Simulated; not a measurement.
# Br4Be2As, a composed functional: a self-consistent calculation at fixed positions

Program: an electronic-structure code (development build), plane waves with its own PAW datasets. The cell is a crystal's, with a point defect. It was generated, and needn't be a real material.

## Input

Lengths are in Å, energies in eV and positions fractional. Keys for the starting density, mixing and convergence are left out.

```yaml
crystal:
  lattice:
    - [-0.003909, -0.004392, 5.825185]
    - [5.844423, 0.009061, -0.003928]
    - [2.932631, 5.457633, -2.918678]
  atoms:
    - { symbol: Br, position: [0.17735, 0.085453, 0.265758] }
    - { symbol: Br, position: [0.929163, 0.863997, 0.807444] }
    - { symbol: Br, position: [0.386692, 0.277922, 0.771693] }
    - { symbol: Br, position: [0.643021, 0.640015, 0.230331] }
    - { symbol: Be, position: [0.217468, 0.980268, 0.998423] }
    - { symbol: Be, position: [0.767407, 0.017534, 7.3e-05] }
    - { symbol: As, position: [0.285811, 0.849456, 0.70462] }
kpoints:
  mp_grid: { grid: [4, 4, 4], shift: [0.0, 0.5, 0.5] }
magnetization:
  spin_polarized: false
scf:
  occupations: { method: cold, width: 0.0554 }
  lower_state_search: "off"
hamiltonian:
  pseudopotentials: { kind: paw }
  xc: { exchange: rpw86, correlation: vwn5 }
basis:
  ecutwfc: 420
```

## Result

- Free energy: -16552.6872 eV per cell, -2364.6696 eV per atom (its zero depends on the PAW datasets)
- Energy extrapolated to zero smearing: -16552.6871 eV per cell
- Valence electrons: 47
- k-points at the start of the run: 32
- Spin: not polarised

Electrons near each atom are the smooth valence density's integral over a sphere (radii in Å: Br 1.40, Be 1.31, As 1.40). The spheres may overlap, only waves up to 11 Å⁻¹ are summed, and the values aren't ionic charges.

| Atom | Electrons |
|---|---|
| Br 1 | 6.16 |
| Br 2 | 6.30 |
| Br 3 | 6.18 |
| Br 4 | 6.09 |
| Be 5 | 2.18 |
| Be 6 | 1.76 |
| As 7 | 14.03 |

Long-wave Fourier components of the smooth valence density, as its integral over the cell times exp(-iG·r), in electrons:

| h k l | d, Å | Re | Im |
|---|---|---|---|
| 0 0 1 | 5.451 | 1.57 | 12.2 |
| 0 1 1 | 5.158 | -6.81 | 6.93 |
| 0 1 0 | 5.144 | 13.4 | 10.7 |
| 1 0 -1 | 5.141 | -11.1 | 6.14 |
| 1 0 0 | 5.135 | -2.77 | -14.1 |
| 1 -1 -1 | 4.129 | -1.03 | 12.0 |
| 1 1 0 | 4.123 | 6.01 | -9.64 |
| 1 -1 -2 | 3.296 | -1.87 | 0.47 |
| 1 1 1 | 3.290 | -6.38 | 10.6 |
| 1 1 -1 | 3.287 | 3.03 | -3.21 |
| 1 -1 0 | 3.286 | 2.09 | -9.45 |
| 0 1 2 | 3.090 | -1.10 | -7.63 |
| 1 0 -2 | 3.085 | 7.57 | 6.71 |
| 0 1 -1 | 3.082 | 5.93 | -8.06 |

This state isn't known to be the ground state.
